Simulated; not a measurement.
# O6F2K6S2, a composed functional: a self-consistent calculation at fixed positions

Program: an electronic-structure code (development build), plane waves with its own PAW datasets. The cell is a known structure type with other elements put in, at an estimated volume. It was generated, and needn't be a real material.

## Input

Lengths are in Å, energies in eV and positions fractional. Keys for the starting density, mixing and convergence are left out.

```yaml
crystal:
  lattice:
    - [3.778094, 2.181282, 5.56564]
    - [-3.778094, 2.181282, 5.56564]
    - [0.0, -4.362565, 5.56564]
  atoms:
    - { symbol: O, position: [0.9237, 0.75, 0.5763] }
    - { symbol: O, position: [0.5763, 0.9237, 0.75] }
    - { symbol: O, position: [0.75, 0.5763, 0.9237] }
    - { symbol: O, position: [0.0763, 0.25, 0.4237] }
    - { symbol: O, position: [0.4237, 0.0763, 0.25] }
    - { symbol: O, position: [0.25, 0.4237, 0.0763] }
    - { symbol: F, position: [0.0, 0.0, 0.0] }
    - { symbol: F, position: [0.5, 0.5, 0.5] }
    - { symbol: K, position: [0.3169, 0.75, 0.1831] }
    - { symbol: K, position: [0.1831, 0.3169, 0.75] }
    - { symbol: K, position: [0.75, 0.1831, 0.3169] }
    - { symbol: K, position: [0.6831, 0.25, 0.8169] }
    - { symbol: K, position: [0.8169, 0.6831, 0.25] }
    - { symbol: K, position: [0.25, 0.8169, 0.6831] }
    - { symbol: S, position: [0.75, 0.75, 0.75] }
    - { symbol: S, position: [0.25, 0.25, 0.25] }
kpoints:
  mp_grid: { grid: [3, 3, 3], shift: [0.5, 0.5, 0.5] }
magnetization:
  spin_polarized: false
scf:
  occupations: { method: fermi_dirac }
  lower_state_search: "off"
hamiltonian:
  pseudopotentials: { kind: paw }
  xc: { exchange: { rpw86: 0.88, slater: 0.12 }, correlation: lyp }
basis:
  ecutwfc: 420
```

## Result

- Free energy: -16147.9507 eV per cell, -1009.2469 eV per atom (its zero depends on the PAW datasets)
- Energy extrapolated to zero smearing: -16147.9380 eV per cell
- Valence electrons: 116
- k-points at the start of the run: 6
- Spin: not polarised

Electrons near each atom are the smooth valence density's integral over a sphere (radii in Å: O 0.95, F 0.96, K 1.40, S 1.32). The spheres may overlap, only waves up to 11 Å⁻¹ are summed, and the values aren't ionic charges.

| Atom | Electrons |
|---|---|
| O 1 | 6.17 |
| O 2 | 6.17 |
| O 3 | 6.17 |
| O 4 | 6.17 |
| O 5 | 6.17 |
| O 6 | 6.17 |
| F 7 | 6.68 |
| F 8 | 6.68 |
| K 9 | 7.87 |
| K 10 | 7.87 |
| K 11 | 7.87 |
| K 12 | 7.87 |
| K 13 | 7.87 |
| K 14 | 7.87 |
| S 15 | 11.82 |
| S 16 | 11.82 |

Long-wave Fourier components of the smooth valence density, as its integral over the cell times exp(-iG·r), in electrons:

| h k l | d, Å | Re | Im |
|---|---|---|---|
| 0 1 1 | 5.150 | -4.78 | 0.00 |
| 1 0 1 | 5.150 | -4.78 | 0.00 |
| 1 1 0 | 5.150 | -4.78 | 0.00 |
| 0 1 -1 | 3.778 | 8.79 | 0.00 |
| 1 0 -1 | 3.778 | 8.79 | 0.00 |
| 1 -1 0 | 3.778 | 8.79 | 0.00 |
| 1 1 2 | 3.519 | 26.9 | 0.00 |
| 1 2 1 | 3.519 | 26.9 | 0.00 |
| 2 1 1 | 3.519 | 26.9 | 0.00 |
| 0 1 2 | 3.126 | 7.55 | 0.00 |
| 1 0 2 | 3.126 | -7.55 | 0.00 |
| 1 2 0 | 3.126 | 7.55 | 0.00 |
| 2 1 0 | 3.126 | -7.55 | 0.00 |
| 0 2 1 | 3.126 | -7.55 | 0.00 |

This state isn't known to be the ground state.
